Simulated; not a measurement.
# Se2Eu3, r2SCAN: a self-consistent calculation at fixed positions

Program: an electronic-structure code (development build), plane waves with its own PAW datasets. The cell is a known structure type with other elements put in, then strained and with its atoms displaced. It was generated, and needn't be a real material.

## Input

Lengths are in Å, energies in eV and positions fractional. Keys for the starting density, mixing and convergence are left out.

```yaml
crystal:
  lattice:
    - [3.642746, 2.078079, 2.895148]
    - [-3.672018, 2.070721, 2.936961]
    - [-0.021009, -4.180453, 2.938851]
  atoms:
    - { symbol: Se, position: [0.747525, 0.709031, 0.754859] }
    - { symbol: Se, position: [0.252064, 0.23619, 0.269983] }
    - { symbol: Eu, position: [0.746312, 0.250945, 0.008471] }
    - { symbol: Eu, position: [0.992766, 0.776902, 0.253003] }
    - { symbol: Eu, position: [0.245547, 0.007492, 0.752287] }
kpoints:
  mp_grid: { grid: [4, 4, 4], shift: [0.5, 0.0, 0.5] }
magnetization:
  spin_polarized: false
scf:
  occupations: { method: fermi_dirac }
hamiltonian:
  pseudopotentials: { kind: paw }
  xc: r2scan
basis:
  ecutwfc: 500
```

## Result

- Free energy: -37279.1922 eV per cell, -7455.8384 eV per atom (its zero depends on the PAW datasets)
- Energy extrapolated to zero smearing: -37278.9459 eV per cell
- Valence electrons: 83
- k-points at the start of the run: 32
- Spin: not polarised

Electrons near each atom are the smooth valence density's integral over a sphere (radii in Å: Se 1.40, Eu 1.40). The spheres may overlap, only waves up to 11 Å⁻¹ are summed, and the values aren't ionic charges.

| Atom | Electrons |
|---|---|
| Se 1 | 15.27 |
| Se 2 | 15.33 |
| Eu 3 | 15.05 |
| Eu 4 | 15.06 |
| Eu 5 | 15.04 |

Long-wave Fourier components of the smooth valence density, as its integral over the cell times exp(-iG·r), in electrons:

| h k l | d, Å | Re | Im |
|---|---|---|---|
| 0 1 0 | 5.137 | 13.5 | -1.25 |
| 0 0 1 | 5.110 | 12.2 | -0.63 |
| 1 0 0 | 5.095 | 13.2 | 0.63 |
| 1 -1 0 | 3.657 | 16.2 | -26.8 |
| 0 1 1 | 3.626 | -13.0 | -4.40 |
| 1 0 -1 | 3.626 | 11.6 | 23.9 |
| 0 1 -1 | 3.619 | 12.8 | -14.6 |
| 1 0 1 | 3.590 | -12.4 | 2.01 |
| 1 1 0 | 3.579 | -11.4 | -4.08 |
| 1 -1 -1 | 2.986 | -12.4 | 0.83 |
| 1 -1 1 | 2.962 | -8.87 | -1.20 |
| 1 1 -1 | 2.939 | -10.6 | 1.46 |
| 1 1 1 | 2.924 | 31.4 | -1.73 |
| 0 2 0 | 2.568 | -25.6 | -4.46 |

This state isn't known to be the ground state.
